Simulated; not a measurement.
# N2H4, r2SCAN: a self-consistent calculation at fixed positions

Program: an electronic-structure code (development build), plane waves with its own PAW datasets. The system is an isolated atom, molecule or cluster in a periodic box.

## Input

Lengths are in Å, energies in eV and positions fractional. Keys for the starting density, mixing and convergence are left out.

```yaml
crystal:
  lattice:
    - [8.598636, 0.0, 0.0]
    - [0.0, 9.654925, 0.0]
    - [0.0, 0.0, 10.361649]
  atoms:
    - { symbol: "N", position: [0.550464498, 0.454277785, 0.548868335] }
    - { symbol: "N", position: [0.549225797, 0.556718878, 0.457258416] }
    - { symbol: H, position: [0.468890529, 0.394079559, 0.502597743] }
    - { symbol: H, position: [0.50214732, 0.489396435, 0.632798926] }
    - { symbol: H, position: [0.557510233, 0.520443443, 0.367201074] }
    - { symbol: H, position: [0.442489767, 0.605920441, 0.465563256] }
kpoints:
  mp_grid: { grid: [1, 1, 1], shift: [0.0, 0.0, 0.0] }
magnetization:
  spin_polarized: false
scf:
  occupations: { method: fixed }
  lower_state_search: "off"
hamiltonian:
  pseudopotentials: { kind: paw }
  xc: r2scan
basis:
  ecutwfc: 500
```

## Result

- Free energy: -832.6629 eV per cell, -138.7772 eV per atom (its zero depends on the PAW datasets)
- Valence electrons: 14
- k-points at the start of the run: 1
- Spin: not polarised

Electrons near each atom are the smooth valence density's integral over a sphere (radii in Å: N 1.02, H 0.66). The spheres may overlap, only waves up to 11 Å⁻¹ are summed, and the values aren't ionic charges.

| Atom | Electrons |
|---|---|
| N 1 | 5.60 |
| N 2 | 5.64 |
| H 3 | 0.97 |
| H 4 | 0.96 |
| H 5 | 1.01 |
| H 6 | 0.95 |

Long-wave Fourier components of the smooth valence density, as its integral over the cell times exp(-iG·r), in electrons:

| h k l | d, Å | Re | Im |
|---|---|---|---|
| 0 0 1 | 10.362 | -12.5 | 0.04 |
| 0 1 0 | 9.655 | -12.4 | 0.40 |
| 1 0 0 | 8.599 | -12.6 | 3.08 |
| 0 1 1 | 7.064 | 12.3 | -0.46 |
| 0 1 -1 | 7.064 | 9.95 | -0.27 |
| 1 0 1 | 6.617 | 11.3 | -2.81 |
| 1 0 -1 | 6.617 | 11.2 | -2.69 |
| 1 1 0 | 6.421 | 11.1 | -3.15 |
| 1 -1 0 | 6.421 | 11.3 | -2.47 |
| 1 1 1 | 5.458 | -11.0 | 3.21 |
| 1 1 -1 | 5.458 | -8.86 | 2.43 |
| 1 -1 1 | 5.458 | -9.06 | 2.02 |
| 1 -1 -1 | 5.458 | -11.1 | 2.38 |
| 0 0 2 | 5.181 | 8.99 | -0.03 |

This state isn't known to be the ground state.
